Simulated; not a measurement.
# Rh2SmGe2, PBE: a self-consistent calculation at fixed positions

Program: an electronic-structure code (development build), plane waves with its own PAW datasets. The cell is a slab in vacuum. It was generated, and needn't be a real material.

## Input

Lengths are in Å, energies in eV and positions fractional. Keys for the starting density, mixing and convergence are left out.

```yaml
crystal:
  lattice:
    - [4.128874, 0.0, 0.0]
    - [-0.047509, 4.11068, 0.0]
    - [0.0, 0.0, 16.719495]
  atoms:
    - { symbol: Rh, position: [0.821485, 0.415664, 0.270512] }
    - { symbol: Rh, position: [0.326324, 0.794174, 0.274007] }
    - { symbol: Sm, position: [0.861792, 0.851247, 0.124339] }
    - { symbol: Ge, position: [0.291972, 0.353126, 0.21032] }
    - { symbol: Ge, position: [0.262052, 0.273121, 0.034677] }
kpoints:
  mp_grid: { grid: [4, 5, 1], shift: [0.5, 0.5, 0.0] }
magnetization:
  spin_polarized: false
scf:
  occupations: { method: fermi_dirac }
  lower_state_search: "off"
hamiltonian:
  pseudopotentials: { kind: paw }
  xc: pbe
basis:
  ecutwfc: 420
```

## Result

- Free energy: -29634.2802 eV per cell, -5926.8560 eV per atom (its zero depends on the PAW datasets)
- Energy extrapolated to zero smearing: -29633.8664 eV per cell
- Valence electrons: 78
- k-points at the start of the run: 10
- Spin: not polarised

Electrons near each atom are the smooth valence density's integral over a sphere (radii in Å: Rh 1.40, Sm 1.40, Ge 1.40). The spheres may overlap, only waves up to 11 Å⁻¹ are summed, and the values aren't ionic charges.

| Atom | Electrons |
|---|---|
| Rh 1 | 16.42 |
| Rh 2 | 16.47 |
| Sm 3 | 13.67 |
| Ge 4 | 13.88 |
| Ge 5 | 12.61 |

Long-wave Fourier components of the smooth valence density, as its integral over the cell times exp(-iG·r), in electrons:

| h k l | d, Å | Re | Im |
|---|---|---|---|
| 0 0 1 | 16.720 | 23.3 | -60.4 |
| 0 0 2 | 8.360 | -30.1 | -17.6 |
| 0 0 3 | 5.573 | 4.24 | 19.2 |
| 0 0 4 | 4.180 | 24.7 | -13.2 |
| 1 0 0 | 4.129 | 3.13 | -13.4 |
| 0 1 0 | 4.111 | -9.56 | -5.13 |
| 1 0 1 | 4.008 | -3.09 | -9.08 |
| 1 0 -1 | 4.008 | 10.4 | -5.63 |
| 0 1 1 | 3.992 | 3.31 | 2.16 |
| 0 1 -1 | 3.992 | 1.23 | -17.6 |
| 1 0 2 | 3.702 | 0.73 | -6.19 |
| 1 0 -2 | 3.702 | 3.25 | 4.49 |
| 0 1 2 | 3.689 | 9.20 | -11.5 |
| 0 1 -2 | 3.689 | 13.7 | -3.32 |

This state isn't known to be the ground state.
